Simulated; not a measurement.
# Na6Cl4S4H2, a composed functional: a self-consistent calculation at fixed positions

Program: an electronic-structure code (development build), plane waves with its own PAW datasets. The cell is a stack of two films. It was generated, and needn't be a real material.

## Input

Lengths are in Å, energies in eV and positions fractional. Keys for the starting density, mixing and convergence are left out.

```yaml
crystal:
  lattice:
    - [3.530841, -0.039742, 0.121971]
    - [1.799836, -3.184548, 0.007197]
    - [0.991562, 0.50492, 28.350176]
  atoms:
    - { symbol: Na, position: [0.818568, 0.254939, 0.108719] }
    - { symbol: Na, position: [0.119932, 0.582827, 0.26156] }
    - { symbol: Na, position: [0.505309, 0.919407, 0.410056] }
    - { symbol: Na, position: [0.82787, 0.244407, 0.556646] }
    - { symbol: Cl, position: [0.156666, 0.581153, 0.040624] }
    - { symbol: Cl, position: [0.48695, 0.948305, 0.18577] }
    - { symbol: Cl, position: [0.829223, 0.231311, 0.334755] }
    - { symbol: Cl, position: [0.135726, 0.597537, 0.483091] }
    - { symbol: S, position: [0.916544, 0.581886, 0.632238] }
    - { symbol: S, position: [0.245991, 0.927736, 0.823563] }
    - { symbol: S, position: [0.951435, 0.571666, 0.704332] }
    - { symbol: S, position: [0.223248, 0.927232, 0.894512] }
    - { symbol: Na, position: [0.608401, 0.24285, 0.953351] }
    - { symbol: Na, position: [0.59224, 0.245278, 0.761342] }
    - { symbol: H, position: [0.591969, 0.248555, 0.666121] }
    - { symbol: H, position: [0.56789, 0.246525, 0.858872] }
kpoints:
  mp_grid: { grid: [6, 6, 1], shift: [0.0, 0.5, 0.0] }
magnetization:
  spin_polarized: false
scf:
  occupations: { method: fermi_dirac }
  lower_state_search: "off"
hamiltonian:
  pseudopotentials: { kind: paw }
  xc: { exchange: r2scan, correlation: pbesol }
basis:
  ecutwfc: 500
```

## Result

- Free energy: -16967.3090 eV per cell, -1060.4568 eV per atom (its zero depends on the PAW datasets)
- Energy extrapolated to zero smearing: -16967.2851 eV per cell
- Valence electrons: 108
- k-points at the start of the run: 18
- Spin: not polarised

Electrons near each atom are the smooth valence density's integral over a sphere (radii in Å: Na 1.40, Cl 1.28, S 1.32, H 0.66). The spheres may overlap, only waves up to 11 Å⁻¹ are summed, and the values aren't ionic charges.

| Atom | Electrons |
|---|---|
| Na 1 | 8.19 |
| Na 2 | 8.17 |
| Na 3 | 8.17 |
| Na 4 | 8.22 |
| Cl 5 | 6.25 |
| Cl 6 | 6.25 |
| Cl 7 | 6.26 |
| Cl 8 | 6.26 |
| S 9 | 5.40 |
| S 10 | 5.48 |
| S 11 | 5.45 |
| S 12 | 5.52 |
| Na 13 | 8.36 |
| Na 14 | 8.48 |
| H 15 | 0.41 |
| H 16 | 0.41 |

Long-wave Fourier components of the smooth valence density, as its integral over the cell times exp(-iG·r), in electrons:

| h k l | d, Å | Re | Im |
|---|---|---|---|
| 0 0 1 | 28.286 | 0.37 | 1.06 |
| 0 0 2 | 14.143 | -1.49 | 1.52 |
| 0 0 3 | 9.428 | -1.55 | -2.35 |
| 0 0 4 | 7.071 | 2.59 | -0.43 |
| 0 0 5 | 5.657 | -2.41 | 5.53 |
| 0 0 6 | 4.714 | -12.8 | 3.23 |
| 0 0 7 | 4.041 | -0.88 | 6.37 |
| 0 0 8 | 3.536 | -1.73 | -3.23 |
| 0 1 0 | 3.163 | -1.73 | -15.2 |
| 0 1 -1 | 3.155 | -5.71 | -6.99 |
| 0 0 9 | 3.143 | 0.05 | 5.07 |
| 0 1 1 | 3.131 | 9.27 | -6.44 |
| 0 1 -2 | 3.110 | 6.66 | -15.3 |
| 1 1 0 | 3.110 | 9.07 | 10.0 |

This state isn't known to be the ground state.
